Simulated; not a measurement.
# Cr2Mn2F10, LDA: a self-consistent calculation at fixed positions

Program: an electronic-structure code (development build), plane waves with its own PAW datasets. The cell is a slab in vacuum. It was generated, and needn't be a real material.

## Input

Lengths are in Å, energies in eV and positions fractional. Keys for the starting density, mixing and convergence are left out.

```yaml
crystal:
  lattice:
    - [5.160063, 0.0, 0.0]
    - [2.556993, -6.823363, 0.0]
    - [0.0, 0.0, 21.27403286]
  atoms:
    - { symbol: Cr, position: [0.034906, 0.046437, 0.4149131] }
    - { symbol: Cr, position: [0.059423, 0.521488, 0.41601931] }
    - { symbol: Mn, position: [0.653309, 0.899568, 0.53446981] }
    - { symbol: Mn, position: [0.668418, 0.389856, 0.52440971] }
    - { symbol: F, position: [0.995865, 0.788981, 0.43330078] }
    - { symbol: F, position: [0.07987, 0.26974, 0.39954813] }
    - { symbol: F, position: [0.830642, 0.124575, 0.49533179] }
    - { symbol: F, position: [0.806237, 0.554425, 0.48283467] }
    - { symbol: F, position: [0.474016, 0.144797, 0.57539247] }
    - { symbol: F, position: [0.525803, 0.723734, 0.58272117] }
    - { symbol: F, position: [0.35628, 0.974094, 0.46640335] }
    - { symbol: F, position: [0.00843, 0.817175, 0.5858995] }
    - { symbol: F, position: [0.955158, 0.34986, 0.60045187] }
    - { symbol: F, position: [0.319476, 0.469892, 0.48222369] }
kpoints:
  mp_grid: { grid: [4, 3, 1], shift: [0.0, 0.0, 0.0] }
magnetization:
  spin_polarized: false
scf:
  occupations: { method: fermi_dirac }
  lower_state_search: "off"
hamiltonian:
  pseudopotentials: { kind: paw }
  xc: lda
efield:
  axis: 3
  dipole_correction: true
  amplitude: -0.102
basis:
  ecutwfc: 420
```

## Result

- Free energy: -22252.7404 eV per cell, -1589.4815 eV per atom (its zero depends on the PAW datasets)
- Energy extrapolated to zero smearing: -22252.2201 eV per cell
- Valence electrons: 128
- k-points at the start of the run: 7
- Spin: not polarised

Electrons near each atom are the smooth valence density's integral over a sphere (radii in Å: Cr 1.40, Mn 1.40, F 0.96). The spheres may overlap, only waves up to 11 Å⁻¹ are summed, and the values aren't ionic charges.

| Atom | Electrons |
|---|---|
| Cr 1 | 14.00 |
| Cr 2 | 14.08 |
| Mn 3 | 14.44 |
| Mn 4 | 14.70 |
| F 5 | 6.70 |
| F 6 | 6.79 |
| F 7 | 6.68 |
| F 8 | 6.72 |
| F 9 | 6.56 |
| F 10 | 6.54 |
| F 11 | 6.67 |
| F 12 | 6.50 |
| F 13 | 6.48 |
| F 14 | 6.69 |

Long-wave Fourier components of the smooth valence density, as its integral over the cell times exp(-iG·r), in electrons:

| h k l | d, Å | Re | Im |
|---|---|---|---|
| 0 0 1 | 21.274 | -116 | -4.06 |
| 0 0 2 | 10.637 | 85.7 | 6.38 |
| 0 0 3 | 7.091 | -45.8 | -6.12 |
| 0 1 0 | 6.823 | 1.22 | -3.32 |
| 0 1 1 | 6.497 | -4.32 | 3.55 |
| 0 1 -1 | 6.497 | 2.12 | 1.54 |
| 0 1 2 | 5.743 | 5.63 | -2.89 |
| 0 1 -2 | 5.743 | -4.39 | 1.32 |
| 0 0 4 | 5.319 | 8.69 | 3.53 |
| 0 1 3 | 4.917 | -4.02 | 2.63 |
| 0 1 -3 | 4.917 | 5.01 | -3.85 |
| 1 0 0 | 4.832 | 19.5 | 13.6 |
| 1 1 0 | 4.821 | -5.93 | -4.34 |
| 1 0 1 | 4.712 | -25.2 | -32.0 |

This state isn't known to be the ground state.
